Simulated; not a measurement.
# N2Ag2O2C2, r2SCAN: a self-consistent calculation at fixed positions

Program: an electronic-structure code (development build), plane waves with its own PAW datasets. The cell matches entry 2310529 of the Crystallography Open Database, at 1.021 times its volume per atom.

## Input

Lengths are in Å, energies in eV and positions fractional. Keys for the starting density, mixing and convergence are left out.

```yaml
crystal:
  lattice:
    - [5.511164, 0.0, 0.0]
    - [0.0, 6.416433, 0.0]
    - [0.0, 0.0, 3.43982]
  atoms:
    - { symbol: "N", position: [0.7865, 0.25, 0.2211] }
    - { symbol: "N", position: [0.2135, 0.75, 0.7789] }
    - { symbol: Ag, position: [0.0, 0.0, 0.0] }
    - { symbol: Ag, position: [0.0, 0.5, 0.0] }
    - { symbol: O, position: [0.3772, 0.25, 0.4415] }
    - { symbol: O, position: [0.6228, 0.75, 0.5585] }
    - { symbol: C, position: [0.5792, 0.25, 0.3259] }
    - { symbol: C, position: [0.4208, 0.75, 0.6741] }
kpoints:
  mp_grid: { grid: [3, 3, 5], shift: [0.5, 0.0, 0.5] }
magnetization:
  spin_polarized: false
scf:
  occupations: { method: gaussian, width: 0.0224 }
  lower_state_search: "off"
hamiltonian:
  pseudopotentials: { kind: paw }
  xc: r2scan
basis:
  ecutwfc: 500
```

## Result

- Free energy: -17615.0695 eV per cell, -2201.8837 eV per atom (its zero depends on the PAW datasets)
- Energy extrapolated to zero smearing: -17615.0695 eV per cell
- Valence electrons: 68
- k-points at the start of the run: 16
- Spin: not polarised

Electrons near each atom are the smooth valence density's integral over a sphere (radii in Å: N 1.02, Ag 1.40, O 0.95, C 1.06). The spheres may overlap, only waves up to 11 Å⁻¹ are summed, and the values aren't ionic charges.

| Atom | Electrons |
|---|---|
| N 1 | 5.43 |
| N 2 | 5.43 |
| Ag 3 | 18.02 |
| Ag 4 | 18.02 |
| O 5 | 6.01 |
| O 6 | 6.01 |
| C 7 | 5.63 |
| C 8 | 5.63 |

Long-wave Fourier components of the smooth valence density, as its integral over the cell times exp(-iG·r), in electrons:

| h k l | d, Å | Re | Im |
|---|---|---|---|
| 1 0 0 | 5.511 | 21.7 | 0.00 |
| 1 1 0 | 4.181 | 3.54 | 0.00 |
| 1 -1 0 | 4.181 | -3.54 | 0.00 |
| 0 0 1 | 3.440 | 17.8 | 0.00 |
| 0 2 0 | 3.208 | 5.52 | 0.00 |
| 0 1 1 | 3.032 | -13.7 | 0.00 |
| 0 1 -1 | 3.032 | 13.7 | 0.00 |
| 1 0 1 | 2.918 | 38.4 | 0.00 |
| 1 0 -1 | 2.918 | 26.5 | 0.00 |
| 1 2 0 | 2.773 | 31.8 | 0.00 |
| 1 -2 0 | 2.773 | 31.8 | 0.00 |
| 2 0 0 | 2.756 | 20.1 | 0.00 |
| 1 1 1 | 2.656 | 9.09 | 0.00 |
| 1 1 -1 | 2.656 | 2.02 | 0.00 |

This state isn't known to be the ground state.
